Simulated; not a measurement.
# SeSNa2Cu2, r2SCAN +U: a self-consistent calculation at fixed positions

Program: an electronic-structure code (development build), plane waves with its own PAW datasets. The cell is a crystal's, with a point defect. It was generated, and needn't be a real material.

## Input

Lengths are in Å, energies in eV and positions fractional. Keys for the starting density, mixing and convergence are left out.

```yaml
crystal:
  lattice:
    - [4.050894, -0.00432, -0.025095]
    - [-0.00432, 4.048538, -0.008515]
    - [-0.041743, -0.014163, 6.761611]
  atoms:
    - { symbol: Se, position: [0.290694, 0.234975, 0.736168] }
    - { symbol: S, position: [0.791504, 0.777262, 0.266435] }
    - { symbol: Na, position: [0.268496, 0.273716, 0.149833] }
    - { symbol: Na, position: [0.71053, 0.755736, 0.851751] }
    - { symbol: Cu, position: [0.704657, 0.264657, 0.507379] }
    - { symbol: Cu, position: [0.25464, 0.75013, 0.480993] }
kpoints:
  mp_grid: { grid: [5, 5, 3], shift: [0.0, 0.0, 0.0] }
magnetization:
  spin_polarized: false
scf:
  occupations: { method: fermi_dirac }
  lower_state_search: "off"
hamiltonian:
  pseudopotentials: { kind: paw }
  xc: r2scan
  hubbard:
    projectors: all-electron-ortho-atomic
    sites: [{ species: Cu, l: d, u: 2.67, j: 0.41 }]
basis:
  ecutwfc: 500
```

## Result

- Free energy: -22627.4103 eV per cell, -3771.2350 eV per atom (its zero depends on the PAW datasets)
- Energy extrapolated to zero smearing: -22627.4101 eV per cell
- Valence electrons: 78
- k-points at the start of the run: 38
- Spin: not polarised

Electrons near each atom are the smooth valence density's integral over a sphere (radii in Å: Se 1.40, S 1.32, Na 1.40, Cu 1.40). The spheres may overlap, only waves up to 11 Å⁻¹ are summed, and the values aren't ionic charges.

| Atom | Electrons |
|---|---|
| Se 1 | 15.19 |
| S 2 | 5.34 |
| Na 3 | 8.28 |
| Na 4 | 8.33 |
| Cu 5 | 18.48 |
| Cu 6 | 18.43 |

Eigenvalues of the Hubbard occupation matrices (for one spin):

- Cu 5 3d: 0.98 0.99 0.99 0.99 0.99
- Cu 6 3d: 0.98 0.99 0.99 0.99 0.99

Long-wave Fourier components of the smooth valence density, as its integral over the cell times exp(-iG·r), in electrons:

| h k l | d, Å | Re | Im |
|---|---|---|---|
| 0 0 1 | 6.761 | -27.7 | 8.19 |
| 1 0 0 | 4.051 | -9.99 | -9.46 |
| 0 1 0 | 4.048 | -0.43 | -8.76 |
| 1 0 -1 | 3.494 | 2.41 | 5.95 |
| 0 1 -1 | 3.480 | -5.61 | -0.72 |
| 0 1 1 | 3.467 | 7.19 | 2.35 |
| 1 0 1 | 3.456 | 4.48 | -3.57 |
| 0 0 2 | 3.381 | 11.2 | 0.86 |
| 1 -1 0 | 2.867 | -2.46 | -6.71 |
| 1 1 0 | 2.860 | 3.04 | 5.41 |
| 1 1 -1 | 2.646 | -34.9 | 6.73 |
| 1 -1 -1 | 2.645 | 30.5 | -1.94 |
| 1 -1 1 | 2.634 | 34.9 | 14.2 |
| 1 1 1 | 2.623 | -31.8 | -11.2 |

This state isn't known to be the ground state.
